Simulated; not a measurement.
# Bi4Ni4Er4, PBE: a self-consistent calculation at fixed positions

Program: an electronic-structure code (development build), plane waves with its own PAW datasets. The cell is a known structure type with other elements put in, then strained and with its atoms displaced. It was generated, and needn't be a real material.

## Input

Lengths are in Å, energies in eV and positions fractional. Keys for the starting density, mixing and convergence are left out.

```yaml
crystal:
  lattice:
    - [7.550797, -0.012992, 0.010803]
    - [-0.007724, 4.485514, -0.019429]
    - [0.01079, -0.03264, 7.504622]
  atoms:
    - { symbol: Bi, position: [0.840268, 0.213133, 0.600708] }
    - { symbol: Bi, position: [0.67983, 0.747682, 0.102883] }
    - { symbol: Bi, position: [0.317696, 0.22364, 0.890633] }
    - { symbol: Bi, position: [0.205355, 0.776173, 0.424946] }
    - { symbol: Ni, position: [0.199519, 0.286328, 0.572906] }
    - { symbol: Ni, position: [0.314659, 0.831684, 0.062697] }
    - { symbol: Ni, position: [0.707411, 0.258038, 0.898499] }
    - { symbol: Ni, position: [0.798925, 0.724602, 0.403777] }
    - { symbol: Er, position: [0.012897, 0.194129, 0.227656] }
    - { symbol: Er, position: [0.515811, 0.713576, 0.694196] }
    - { symbol: Er, position: [0.499509, 0.28729, 0.292764] }
    - { symbol: Er, position: [0.005294, 0.777284, 0.798374] }
kpoints:
  mp_grid: { grid: [3, 4, 3], shift: [0.0, 0.5, 0.5] }
magnetization:
  spin_polarized: false
scf:
  occupations: { method: fermi_dirac, width: 0.0573 }
  lower_state_search: "off"
hamiltonian:
  pseudopotentials: { kind: paw }
  xc: pbe
basis:
  ecutwfc: 420
```

## Result

- Free energy: -121292.2890 eV per cell, -10107.6907 eV per atom (its zero depends on the PAW datasets)
- Energy extrapolated to zero smearing: -121291.7308 eV per cell
- Valence electrons: 220
- k-points at the start of the run: 18
- Spin: not polarised

Electrons near each atom are the smooth valence density's integral over a sphere (radii in Å: Bi 1.40, Ni 1.38, Er 1.40). The spheres may overlap, only waves up to 11 Å⁻¹ are summed, and the values aren't ionic charges.

| Atom | Electrons |
|---|---|
| Bi 1 | 13.19 |
| Bi 2 | 13.13 |
| Bi 3 | 13.24 |
| Bi 4 | 13.18 |
| Ni 5 | 17.87 |
| Ni 6 | 17.89 |
| Ni 7 | 17.65 |
| Ni 8 | 17.70 |
| Er 9 | 20.07 |
| Er 10 | 20.07 |
| Er 11 | 20.07 |
| Er 12 | 20.11 |

Long-wave Fourier components of the smooth valence density, as its integral over the cell times exp(-iG·r), in electrons:

| h k l | d, Å | Re | Im |
|---|---|---|---|
| 1 0 0 | 7.551 | -1.09 | -1.19 |
| 0 0 1 | 7.504 | -5.00 | 2.49 |
| 1 0 1 | 5.330 | -14.4 | 2.74 |
| 1 0 -1 | 5.315 | -14.6 | -0.31 |
| 0 1 0 | 4.485 | 7.85 | -0.64 |
| 0 1 -1 | 3.865 | 23.9 | 6.38 |
| 1 -1 0 | 3.862 | 17.2 | -5.71 |
| 1 1 0 | 3.850 | 8.57 | -11.9 |
| 0 1 1 | 3.836 | 2.43 | -2.70 |
| 2 0 0 | 3.775 | -7.18 | -0.45 |
| 0 0 2 | 3.752 | -13.7 | 7.36 |
| 1 -1 1 | 3.447 | -27.4 | -21.0 |
| 1 1 -1 | 3.434 | 22.5 | -9.35 |
| 1 -1 -1 | 3.422 | -17.7 | -4.85 |

This state isn't known to be the ground state.
